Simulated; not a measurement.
# NiSnTh, r2SCAN0: a self-consistent calculation at fixed positions

Program: an electronic-structure code (development build), plane waves with its own PAW datasets. The cell is strained, with displaced atoms. It was generated, and needn't be a real material.

## Input

Lengths are in Å, energies in eV and positions fractional. Keys for the starting density, mixing and convergence are left out.

```yaml
crystal:
  lattice:
    - [0.159844, 3.208827, 3.20492]
    - [3.445758, 0.002429, 3.362336]
    - [3.465314, 3.385798, -0.017127]
  atoms:
    - { symbol: Ni, position: [0.00934, 0.009151, 0.988631], spin: 2.0 }
    - { symbol: Sn, position: [0.256174, 0.238505, 0.244778] }
    - { symbol: Th, position: [0.741895, 0.740022, 0.767116] }
kpoints:
  mp_grid: { grid: [3, 3, 3], shift: [0, 0, 0] }
magnetization:
  spin_polarized: true
scf:
  occupations: { method: cold, width: 0.0722 }
hamiltonian:
  pseudopotentials: { kind: paw }
  xc: r2scan0
basis:
  ecutwfc: 500
```

## Result

The hybrid ran on the mesh above. Its free energy and density were then corrected to a 5×5×5 mesh, by adding the change that an r2SCAN run showed between the two meshes.

- Free energy: -25124.2167 eV per cell, -8374.7389 eV per atom (its zero depends on the PAW datasets)
- Valence electrons: 44
- k-points at the start of the run: 14
- Spin: collinear, with every site's spin moment under 0.01 μB

Electrons near each atom are the smooth valence density's integral over a sphere (radii in Å: Ni 1.38, Sn 1.40, Th 1.40). The spheres may overlap, only waves up to 11 Å⁻¹ are summed, and the values aren't ionic charges.

| Atom | Electrons |
|---|---|
| Ni 1 | 17.82 |
| Sn 2 | 12.37 |
| Th 3 | 8.47 |

Long-wave Fourier components of the smooth valence density, as its integral over the cell times exp(-iG·r), in electrons:

| h k l | d, Å | Re | Im |
|---|---|---|---|
| 0 0 1 | 3.915 | 16.2 | -3.08 |
| 0 1 0 | 3.885 | 15.6 | -5.04 |
| 1 1 1 | 3.883 | 14.6 | 3.47 |
| 1 0 0 | 3.644 | 14.3 | -5.16 |
| 0 1 1 | 3.369 | 0.87 | -0.51 |
| 1 0 1 | 3.289 | 1.06 | 0.47 |
| 1 1 0 | 3.286 | 0.99 | -2.48 |
| 1 1 2 | 2.422 | 20.8 | 0.75 |
| 1 2 1 | 2.406 | 20.6 | -0.20 |
| 0 1 -1 | 2.391 | 20.4 | -0.95 |
| 1 0 -1 | 2.302 | 19.6 | -1.71 |
| 1 -1 0 | 2.291 | 19.5 | -0.74 |
| 2 1 1 | 2.264 | 19.3 | -0.97 |
| 1 2 2 | 2.070 | 11.7 | -4.44 |

This state isn't known to be the ground state.
